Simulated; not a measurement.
# Pr2Cu2Ga6, a composed functional: a self-consistent calculation at fixed positions

Program: an electronic-structure code (development build), plane waves with its own PAW datasets. The cell is strained, with displaced atoms. It was generated, and needn't be a real material.

## Input

Lengths are in Å, energies in eV and positions fractional. Keys for the starting density, mixing and convergence are left out.

```yaml
crystal:
  lattice:
    - [-2.045138, 2.200724, 5.252271]
    - [4.165357, 0.009931, 0.026145]
    - [0.019862, 8.436888, 0.154848]
  atoms:
    - { symbol: Pr, position: [0.30128, 0.164927, 0.93269] }
    - { symbol: Pr, position: [0.295024, 0.150594, 0.431231] }
    - { symbol: Cu, position: [0.03096, 0.5069, 0.242545] }
    - { symbol: Cu, position: [0.038799, 0.529431, 0.746224] }
    - { symbol: Ga, position: [0.796358, 0.399672, 0.551928] }
    - { symbol: Ga, position: [0.790117, 0.400881, 0.05088] }
    - { symbol: Ga, position: [0.79477, 0.906781, 0.305908] }
    - { symbol: Ga, position: [0.79567, 0.902556, 0.799021] }
    - { symbol: Ga, position: [0.485653, 0.730941, 0.631118] }
    - { symbol: Ga, position: [0.479978, 0.747253, 0.129333] }
kpoints:
  mp_grid: { grid: [4, 5, 3], shift: [0.0, 0.5, 0.5] }
magnetization:
  spin_polarized: false
scf:
  occupations: { method: fermi_dirac }
  lower_state_search: "off"
hamiltonian:
  pseudopotentials: { kind: paw }
  xc: { exchange: b88, correlation: lyp }
basis:
  ecutwfc: 420
```

## Result

- Free energy: -49936.5667 eV per cell, -4993.6567 eV per atom (its zero depends on the PAW datasets)
- Energy extrapolated to zero smearing: -49936.0906 eV per cell
- Valence electrons: 142
- k-points at the start of the run: 31
- Spin: not polarised

Electrons near each atom are the smooth valence density's integral over a sphere (radii in Å: Pr 1.40, Cu 1.40, Ga 1.40). The spheres may overlap, only waves up to 11 Å⁻¹ are summed, and the values aren't ionic charges.

| Atom | Electrons |
|---|---|
| Pr 1 | 10.41 |
| Pr 2 | 10.42 |
| Cu 3 | 18.90 |
| Cu 4 | 18.90 |
| Ga 5 | 12.23 |
| Ga 6 | 12.25 |
| Ga 7 | 12.24 |
| Ga 8 | 12.24 |
| Ga 9 | 12.38 |
| Ga 10 | 12.36 |

Long-wave Fourier components of the smooth valence density, as its integral over the cell times exp(-iG·r), in electrons:

| h k l | d, Å | Re | Im |
|---|---|---|---|
| 0 0 1 | 7.722 | 0.09 | 0.26 |
| 1 0 1 | 5.470 | -0.27 | -0.76 |
| 1 0 0 | 5.224 | 17.9 | 15.4 |
| 1 0 2 | 3.961 | -25.1 | 12.8 |
| 0 1 0 | 3.885 | -24.8 | 11.1 |
| 0 0 2 | 3.861 | -23.4 | -11.2 |
| 1 -1 0 | 3.853 | -23.4 | 12.5 |
| 0 1 1 | 3.700 | -3.00 | -1.22 |
| 1 0 -1 | 3.691 | -0.69 | -0.41 |
| 1 -1 1 | 3.673 | 0.23 | 0.71 |
| 0 1 -1 | 3.280 | 1.75 | 0.45 |
| 1 -1 -1 | 3.259 | -2.22 | -1.40 |
| 0 1 2 | 2.970 | 21.5 | -1.25 |
| 1 -1 2 | 2.957 | 21.6 | -2.77 |

This state isn't known to be the ground state.
